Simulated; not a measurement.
# Hf2Li4F12, r2SCAN: a self-consistent calculation at fixed positions

Program: an electronic-structure code (development build), plane waves with its own PAW datasets. The cell is a slab in vacuum. It was generated, and needn't be a real material.

## Input

Lengths are in Å, energies in eV and positions fractional. Keys for the starting density, mixing and convergence are left out.

```yaml
crystal:
  lattice:
    - [5.129636, 0.0, 0.0]
    - [-0.008914, 4.797483, 0.0]
    - [0.0, 0.0, 24.78120685]
  atoms:
    - { symbol: Hf, position: [0.422787, 0.014576, 0.47567762] }
    - { symbol: Hf, position: [0.945788, 0.003442, 0.64787414] }
    - { symbol: Li, position: [0.413682, 0.489408, 0.34300186] }
    - { symbol: Li, position: [0.887235, 0.506607, 0.52336488] }
    - { symbol: Li, position: [0.897543, 0.516517, 0.40898434] }
    - { symbol: Li, position: [0.380036, 0.555556, 0.59047259] }
    - { symbol: F, position: [0.703889, 0.225211, 0.46673682] }
    - { symbol: F, position: [0.247191, 0.259988, 0.65699814] }
    - { symbol: F, position: [0.284675, 0.265777, 0.41602478] }
    - { symbol: F, position: [0.781674, 0.263361, 0.59557848] }
    - { symbol: F, position: [0.783065, 0.267564, 0.35263718] }
    - { symbol: F, position: [0.27151, 0.227989, 0.52483126] }
    - { symbol: F, position: [0.569306, 0.776067, 0.4104263] }
    - { symbol: F, position: [0.067426, 0.743099, 0.58351112] }
    - { symbol: F, position: [0.069721, 0.722316, 0.34835364] }
    - { symbol: F, position: [0.593734, 0.725331, 0.52916121] }
    - { symbol: F, position: [0.069078, 0.754398, 0.473327] }
    - { symbol: F, position: [0.585691, 0.722437, 0.64783343] }
kpoints:
  mp_grid: { grid: [4, 4, 1], shift: [0.5, 0.5, 0.0] }
magnetization:
  spin_polarized: false
scf:
  occupations: { method: gaussian, width: 0.0445 }
  lower_state_search: "off"
hamiltonian:
  pseudopotentials: { kind: paw }
  xc: r2scan
efield:
  axis: 3
  dipole_correction: true
basis:
  ecutwfc: 500
```

## Result

- Free energy: -42022.5715 eV per cell, -2334.5873 eV per atom (its zero depends on the PAW datasets)
- Energy extrapolated to zero smearing: -42022.5583 eV per cell
- Valence electrons: 148
- k-points at the start of the run: 8
- Spin: not polarised

Electrons near each atom are the smooth valence density's integral over a sphere (radii in Å: Hf 1.40, Li 1.40, F 0.96). The spheres may overlap, only waves up to 11 Å⁻¹ are summed, and the values aren't ionic charges.

| Atom | Electrons |
|---|---|
| Hf 1 | 25.06 |
| Hf 2 | 23.81 |
| Li 3 | 2.50 |
| Li 4 | 3.34 |
| Li 5 | 3.12 |
| Li 6 | 3.29 |
| F 7 | 6.90 |
| F 8 | 6.73 |
| F 9 | 6.75 |
| F 10 | 6.73 |
| F 11 | 6.55 |
| F 12 | 6.91 |
| F 13 | 6.73 |
| F 14 | 6.73 |
| F 15 | 6.55 |
| F 16 | 6.78 |
| F 17 | 6.74 |
| F 18 | 6.69 |

Long-wave Fourier components of the smooth valence density, as its integral over the cell times exp(-iG·r), in electrons:

| h k l | d, Å | Re | Im |
|---|---|---|---|
| 0 0 1 | 24.781 | -118 | 14.6 |
| 0 0 2 | 12.391 | 50.2 | -13.9 |
| 0 0 3 | 8.260 | 7.00 | -3.45 |
| 0 0 4 | 6.195 | -20.3 | 24.6 |
| 1 0 0 | 5.130 | 0.61 | -1.45 |
| 1 0 1 | 5.023 | 3.13 | 18.5 |
| 1 0 -1 | 5.023 | 11.4 | -10.5 |
| 0 0 5 | 4.956 | -4.88 | -34.2 |
| 0 1 0 | 4.798 | 31.2 | -1.30 |
| 1 0 2 | 4.739 | -17.1 | -30.9 |
| 1 0 -2 | 4.739 | -30.6 | 11.4 |
| 0 1 1 | 4.710 | -25.2 | 15.3 |
| 0 1 -1 | 4.710 | -25.4 | -13.7 |
| 0 1 2 | 4.474 | 14.0 | -13.7 |

This state isn't known to be the ground state.
